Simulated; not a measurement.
# Al6Ni4La2, r2SCAN +U: a self-consistent calculation at fixed positions

Program: an electronic-structure code (development build), plane waves with its own PAW datasets. The cell is a slab in vacuum. It was generated, and needn't be a real material.

## Input

Lengths are in Å, energies in eV and positions fractional. Keys for the starting density, mixing and convergence are left out.

```yaml
crystal:
  lattice:
    - [6.532045, 0.0, 0.0]
    - [1.638559, -6.298928, 0.0]
    - [0.0, 0.0, 16.551399]
  atoms:
    - { symbol: Al, position: [0.917386, 0.473668, 0.274696] }
    - { symbol: Al, position: [0.090647, 0.537854, 0.117308] }
    - { symbol: Al, position: [0.463863, 0.919063, 0.122484] }
    - { symbol: Al, position: [0.51755, 0.08374, 0.279452] }
    - { symbol: Ni, position: [0.200051, 0.202789, 0.039469] }
    - { symbol: Ni, position: [0.794365, 0.803467, 0.194804] }
    - { symbol: Ni, position: [0.790757, 0.800816, 0.037115] }
    - { symbol: Ni, position: [0.199516, 0.189763, 0.198793] }
    - { symbol: Al, position: [0.949572, 0.052762, 0.277] }
    - { symbol: Al, position: [0.055061, 0.938894, 0.120835] }
    - { symbol: La, position: [0.343326, 0.647199, 0.272944] }
    - { symbol: La, position: [0.650518, 0.344743, 0.114847] }
kpoints:
  mp_grid: { grid: [3, 3, 1], shift: [0.0, 0.5, 0.0] }
magnetization:
  spin_polarized: false
scf:
  occupations: { method: fermi_dirac }
  lower_state_search: "off"
hamiltonian:
  pseudopotentials: { kind: paw }
  xc: r2scan
  hubbard:
    projectors: atomic
    sites: [{ species: Ni, l: d, u: 2.86, j: 0.65 }]
basis:
  ecutwfc: 500
```

## Result

- Free energy: -39146.9019 eV per cell, -3262.2418 eV per atom (its zero depends on the PAW datasets)
- Energy extrapolated to zero smearing: -39146.6994 eV per cell
- Valence electrons: 112
- k-points at the start of the run: 5
- Spin: not polarised

Electrons near each atom are the smooth valence density's integral over a sphere (radii in Å: Al 1.40, Ni 1.38, La 1.40). The spheres may overlap, only waves up to 11 Å⁻¹ are summed, and the values aren't ionic charges.

| Atom | Electrons |
|---|---|
| Al 1 | 1.95 |
| Al 2 | 2.13 |
| Al 3 | 2.18 |
| Al 4 | 1.93 |
| Ni 5 | 17.38 |
| Ni 6 | 17.80 |
| Ni 7 | 17.36 |
| Ni 8 | 17.84 |
| Al 9 | 2.03 |
| Al 10 | 2.28 |
| La 11 | 8.18 |
| La 12 | 8.11 |

Eigenvalues of the Hubbard occupation matrices (for one spin):

- Ni 5 3d: 0.91 0.92 0.93 0.94 0.94
- Ni 6 3d: 0.91 0.92 0.93 0.93 0.93
- Ni 7 3d: 0.90 0.92 0.93 0.94 0.94
- Ni 8 3d: 0.91 0.92 0.93 0.93 0.94

Long-wave Fourier components of the smooth valence density, as its integral over the cell times exp(-iG·r), in electrons:

| h k l | d, Å | Re | Im |
|---|---|---|---|
| 0 0 1 | 16.551 | 57.5 | -73.9 |
| 0 0 2 | 8.276 | -10.9 | -49.1 |
| 1 0 0 | 6.322 | 13.4 | -0.16 |
| 0 1 0 | 6.299 | 15.9 | 0.14 |
| 1 0 1 | 5.906 | 8.26 | -2.17 |
| 1 0 -1 | 5.906 | 12.5 | 11.2 |
| 0 1 1 | 5.887 | 13.1 | -11.9 |
| 0 1 -1 | 5.887 | 10.4 | 5.05 |
| 0 0 3 | 5.517 | -5.40 | -2.70 |
| 1 1 0 | 5.158 | -40.0 | -0.78 |
| 1 0 2 | 5.024 | 8.36 | -2.25 |
| 1 0 -2 | 5.024 | -2.70 | 13.6 |
| 0 1 2 | 5.012 | -2.53 | -13.8 |
| 0 1 -2 | 5.012 | 7.02 | 5.31 |

This state isn't known to be the ground state.
